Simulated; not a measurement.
# Rb6Mo6Ag, r2SCAN: a self-consistent calculation at fixed positions

Program: an electronic-structure code (development build), plane waves with its own PAW datasets. The cell is a known structure type with other elements put in, then strained and with its atoms displaced. It was generated, and needn't be a real material.

## Input

Lengths are in Å, energies in eV and positions fractional. Keys for the starting density, mixing and convergence are left out.

```yaml
crystal:
  lattice:
    - [-0.09393, 5.183479, -0.061297]
    - [9.252621, -2.770484, 0.273466]
    - [4.410103, 0.017047, -8.459167]
  atoms:
    - { symbol: Rb, position: [0.885467, 0.769595, 0.644907] }
    - { symbol: Rb, position: [0.106934, 0.215394, 0.366886] }
    - { symbol: Mo, position: [0.715724, 0.427787, 0.693238] }
    - { symbol: Mo, position: [0.283024, 0.568484, 0.314659] }
    - { symbol: Ag, position: [0.997548, 0.994819, 0.002502] }
    - { symbol: Mo, position: [0.848187, 0.697285, 0.37805] }
    - { symbol: Mo, position: [0.143281, 0.296733, 0.624512] }
    - { symbol: Rb, position: [0.808372, 0.622838, 0.105393] }
    - { symbol: Rb, position: [0.187859, 0.365676, 0.902299] }
    - { symbol: Rb, position: [0.528222, 0.076778, 0.75259] }
    - { symbol: Rb, position: [0.454915, 0.918184, 0.252182] }
    - { symbol: Mo, position: [0.69366, 0.380561, 0.425369] }
    - { symbol: Mo, position: [0.331363, 0.626503, 0.577314] }
kpoints:
  mp_grid: { grid: [4, 2, 2], shift: [0.0, 0.5, 0.0] }
magnetization:
  spin_polarized: false
scf:
  occupations: { method: fermi_dirac, width: 0.0381 }
  lower_state_search: "off"
hamiltonian:
  pseudopotentials: { kind: paw }
  xc: r2scan
basis:
  ecutwfc: 500
```

## Result

- Free energy: -57054.1777 eV per cell, -4388.7829 eV per atom (its zero depends on the PAW datasets)
- Energy extrapolated to zero smearing: -57054.1450 eV per cell
- Valence electrons: 157
- k-points at the start of the run: 8
- Spin: not polarised

Electrons near each atom are the smooth valence density's integral over a sphere (radii in Å: Rb 1.40, Mo 1.40, Ag 1.40). The spheres may overlap, only waves up to 11 Å⁻¹ are summed, and the values aren't ionic charges.

| Atom | Electrons |
|---|---|
| Rb 1 | 7.61 |
| Rb 2 | 7.59 |
| Mo 3 | 12.46 |
| Mo 4 | 12.48 |
| Ag 5 | 18.02 |
| Mo 6 | 12.48 |
| Mo 7 | 12.44 |
| Rb 8 | 7.61 |
| Rb 9 | 7.60 |
| Rb 10 | 7.57 |
| Rb 11 | 7.58 |
| Mo 12 | 12.50 |
| Mo 13 | 12.47 |

Long-wave Fourier components of the smooth valence density, as its integral over the cell times exp(-iG·r), in electrons:

| h k l | d, Å | Re | Im |
|---|---|---|---|
| 0 0 1 | 8.571 | -30.6 | 0.38 |
| 0 1 0 | 8.269 | -26.0 | 0.53 |
| 0 1 1 | 7.944 | 59.5 | -0.10 |
| 1 -1 0 | 5.006 | 19.4 | -0.53 |
| 0 1 -1 | 4.961 | 15.9 | -0.09 |
| 1 0 0 | 4.882 | 17.7 | 0.95 |
| 0 1 2 | 4.751 | 13.3 | -0.71 |
| 0 2 1 | 4.597 | 15.3 | 0.46 |
| 1 0 1 | 4.548 | 13.4 | -1.13 |
| 1 -1 -1 | 4.548 | 12.7 | -1.34 |
| 0 0 2 | 4.285 | 2.61 | 0.38 |
| 0 2 0 | 4.135 | 7.33 | -0.17 |
| 1 -1 1 | 4.128 | 13.3 | -0.83 |
| 1 0 -1 | 3.991 | 13.7 | 0.48 |

This state isn't known to be the ground state.
